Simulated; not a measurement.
# F6PdCs2, PBE: a self-consistent calculation at fixed positions

Program: an electronic-structure code (development build), plane waves with its own PAW datasets. The cell is strained, with displaced atoms. It was generated, and needn't be a real material.

## Input

Lengths are in Å, energies in eV and positions fractional. Keys for the starting density, mixing and convergence are left out.

```yaml
crystal:
  lattice:
    - [0.238142, 4.460723, 4.627251]
    - [4.683612, 0.099568, 4.765825]
    - [4.813726, 4.729411, -0.030545]
  atoms:
    - { symbol: F, position: [0.765349, 0.222437, 0.240632] }
    - { symbol: F, position: [0.218725, 0.775309, 0.169095] }
    - { symbol: F, position: [0.224805, 0.783235, 0.787275] }
    - { symbol: F, position: [0.798125, 0.243907, 0.752848] }
    - { symbol: F, position: [0.217569, 0.178864, 0.797789] }
    - { symbol: F, position: [0.784837, 0.758004, 0.189127] }
    - { symbol: Pd, position: [0.998791, 0.031742, 0.958788] }
    - { symbol: Cs, position: [0.266787, 0.226945, 0.265886] }
    - { symbol: Cs, position: [0.728441, 0.778092, 0.758207] }
kpoints:
  mp_grid: { grid: [4, 4, 3], shift: [0.5, 0.0, 0.5] }
magnetization:
  spin_polarized: false
scf:
  occupations: { method: gaussian, width: 0.1586 }
  lower_state_search: "off"
hamiltonian:
  pseudopotentials: { kind: paw }
  xc: pbe
total_charge: -1
basis:
  ecutwfc: 420
```

## Result

- Free energy: -23161.3614 eV per cell, -2573.4846 eV per atom (its zero depends on the PAW datasets)
- Energy extrapolated to zero smearing: -23161.3191 eV per cell
- Valence electrons: 79
- k-points at the start of the run: 24
- Spin: not polarised

Electrons near each atom are the smooth valence density's integral over a sphere (radii in Å: F 0.96, Pd 1.40, Cs 1.40). The spheres may overlap, only waves up to 11 Å⁻¹ are summed, and the values aren't ionic charges.

| Atom | Electrons |
|---|---|
| F 1 | 6.65 |
| F 2 | 6.69 |
| F 3 | 6.72 |
| F 4 | 6.74 |
| F 5 | 6.84 |
| F 6 | 6.64 |
| Pd 7 | 18.27 |
| Cs 8 | 6.72 |
| Cs 9 | 6.72 |

Long-wave Fourier components of the smooth valence density, as its integral over the cell times exp(-iG·r), in electrons:

| h k l | d, Å | Re | Im |
|---|---|---|---|
| 0 0 1 | 5.510 | 24.2 | 4.59 |
| 1 1 1 | 5.459 | 24.6 | 1.94 |
| 0 1 0 | 5.298 | 23.7 | -2.40 |
| 1 0 0 | 5.091 | 21.2 | 0.12 |
| 1 1 0 | 4.708 | 17.6 | -6.21 |
| 0 1 1 | 4.617 | 16.5 | 8.50 |
| 1 0 1 | 4.532 | 18.0 | 2.00 |
| 1 1 2 | 3.373 | 10.7 | 4.34 |
| 1 2 1 | 3.339 | 9.77 | -5.06 |
| 0 1 -1 | 3.329 | 9.92 | -2.43 |
| 1 0 -1 | 3.256 | 8.80 | -6.55 |
| 2 1 1 | 3.205 | 10.7 | -3.11 |
| 1 -1 0 | 3.111 | 7.43 | -0.26 |
| 1 2 2 | 2.859 | 12.0 | 4.21 |

This state isn't known to be the ground state.
